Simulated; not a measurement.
# AsRhMn, PBE: a self-consistent calculation at fixed positions

Program: an electronic-structure code (development build), plane waves with its own PAW datasets. The cell is a known structure type with other elements put in, at an estimated volume. It was generated, and needn't be a real material.

## Input

Lengths are in Å, energies in eV and positions fractional. Keys for the starting density, mixing and convergence are left out.

```yaml
crystal:
  lattice:
    - [0.0, 2.932898, 2.932898]
    - [2.932898, 0.0, 2.932898]
    - [2.932898, 2.932898, 0.0]
  atoms:
    - { symbol: As, position: [0.0, 0.0, 0.0] }
    - { symbol: Rh, position: [0.25, 0.25, 0.25] }
    - { symbol: Mn, position: [0.5, 0.5, 0.5] }
kpoints:
  mp_grid: { grid: [5, 5, 5], shift: [0.0, 0.0, 0.0] }
magnetization:
  spin_polarized: false
scf:
  occupations: { method: methfessel_paxton, width: 0.1553 }
  lower_state_search: "off"
hamiltonian:
  pseudopotentials: { kind: paw }
  xc: pbe
basis:
  ecutwfc: 420
```

## Result

- Free energy: -15157.1835 eV per cell, -5052.3945 eV per atom (its zero depends on the PAW datasets)
- Energy extrapolated to zero smearing: -15157.1770 eV per cell
- Valence electrons: 47
- k-points at the start of the run: 10
- Spin: not polarised

Electrons near each atom are the smooth valence density's integral over a sphere (radii in Å: As 1.40, Rh 1.40, Mn 1.40). The spheres may overlap, only waves up to 11 Å⁻¹ are summed, and the values aren't ionic charges.

| Atom | Electrons |
|---|---|
| As 1 | 14.18 |
| Rh 2 | 16.54 |
| Mn 3 | 14.43 |

Long-wave Fourier components of the smooth valence density, as the integral over the cell of the density times exp(-iG·r), in electrons:

| h k l | d, Å | Re | Im |
|---|---|---|---|
| 0 0 1 | 3.387 | -0.35 | -11.7 |
| 0 1 0 | 3.387 | -0.35 | -11.7 |
| 1 0 0 | 3.387 | -0.35 | -11.7 |
| 1 1 1 | 3.387 | -0.35 | 11.7 |
| 0 1 1 | 2.933 | 9.62 | 0.00 |
| 1 0 1 | 2.933 | 9.62 | 0.00 |
| 1 1 0 | 2.933 | 9.62 | 0.00 |
| 1 2 1 | 2.074 | 22.2 | 0.00 |
| 2 1 1 | 2.074 | 22.2 | 0.00 |
| 0 1 -1 | 2.074 | 22.2 | 0.00 |
| 1 0 -1 | 2.074 | 22.2 | 0.00 |
| 1 1 2 | 2.074 | 22.2 | 0.00 |
| 1 -1 0 | 2.074 | 22.2 | 0.00 |
| 0 1 2 | 1.769 | -0.32 | 5.29 |

This state isn't known to be the ground state. Spin polarisation was switched off, and a magnetic state may lie much lower.
